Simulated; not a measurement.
# O4Se4TiGd4, PBE: a self-consistent calculation at fixed positions

Program: an electronic-structure code (development build), plane waves with its own PAW datasets. The cell matches entry 1525993 of the Crystallography Open Database, at 0.986 times its volume per atom.

## Input

Lengths are in Å, energies in eV and positions fractional. Keys for the starting density, mixing and convergence are left out.

```yaml
crystal:
  lattice:
    - [0.0, 3.743593, 0.0]
    - [7.857364, -1.871796, 0.0]
    - [-3.405455, 1.871796, -8.52695]
  atoms:
    - { symbol: O, position: [0.3163, 0.0413, 0.4087] }
    - { symbol: O, position: [0.6837, 0.9587, 0.5913] }
    - { symbol: Se, position: [0.62365, 0.2313, 0.984] }
    - { symbol: Se, position: [0.37635, 0.7687, 0.016] }
    - { symbol: Se, position: [0.11553, 0.59926, 0.3682] }
    - { symbol: Se, position: [0.88447, 0.40074, 0.6318] }
    - { symbol: Ti, position: [0.0, 0.0, 0.0] }
    - { symbol: Gd, position: [0.47535, 0.28148, 0.33078] }
    - { symbol: Gd, position: [0.52465, 0.71852, 0.66922] }
    - { symbol: O, position: [0.949, 0.1179, 0.2199] }
    - { symbol: O, position: [0.051, 0.8821, 0.7801] }
    - { symbol: Gd, position: [0.77623, 0.87726, 0.3248] }
    - { symbol: Gd, position: [0.22377, 0.12274, 0.6752] }
kpoints:
  mp_grid: { grid: [5, 3, 2], shift: [0.0, 0.5, 0.5] }
magnetization:
  spin_polarized: false
scf:
  occupations: { method: fermi_dirac }
  lower_state_search: "off"
hamiltonian:
  pseudopotentials: { kind: paw }
  xc: pbe
basis:
  ecutwfc: 420
```

## Result

- Free energy: -63968.9124 eV per cell, -4920.6856 eV per atom (its zero depends on the PAW datasets)
- Energy extrapolated to zero smearing: -63967.3573 eV per cell
- Valence electrons: 172
- k-points at the start of the run: 15
- Spin: not polarised

Electrons near each atom are the smooth valence density's integral over a sphere (radii in Å: O 0.95, Se 1.40, Ti 1.40, Gd 1.40). The spheres may overlap, only waves up to 11 Å⁻¹ are summed, and the values aren't ionic charges.

| Atom | Electrons |
|---|---|
| O 1 | 5.72 |
| O 2 | 5.72 |
| Se 3 | 15.04 |
| Se 4 | 15.04 |
| Se 5 | 15.05 |
| Se 6 | 15.05 |
| Ti 7 | 11.44 |
| Gd 8 | 15.91 |
| Gd 9 | 15.91 |
| O 10 | 5.74 |
| O 11 | 5.74 |
| Gd 12 | 15.93 |
| Gd 13 | 15.93 |

Long-wave Fourier components of the smooth valence density, as its integral over the cell times exp(-iG·r), in electrons:

| h k l | d, Å | Re | Im |
|---|---|---|---|
| 0 0 1 | 8.527 | -17.9 | 0.00 |
| 0 1 0 | 7.297 | 26.4 | 0.00 |
| 0 1 -1 | 6.965 | 16.3 | 0.00 |
| 0 1 1 | 4.743 | 12.8 | 0.00 |
| 0 1 -2 | 4.474 | 5.40 | 0.00 |
| 0 0 2 | 4.263 | -2.70 | 0.00 |
| 0 2 -1 | 3.921 | -18.9 | 0.00 |
| 0 2 0 | 3.648 | -19.8 | 0.00 |
| 1 0 0 | 3.615 | -5.44 | 0.00 |
| 1 -1 1 | 3.615 | -5.44 | 0.00 |
| 0 2 -2 | 3.483 | 0.52 | 0.00 |
| 1 0 1 | 3.482 | -4.13 | 0.00 |
| 1 -1 0 | 3.482 | -4.13 | 0.00 |
| 0 1 2 | 3.200 | -0.96 | 0.00 |

This state isn't known to be the ground state.
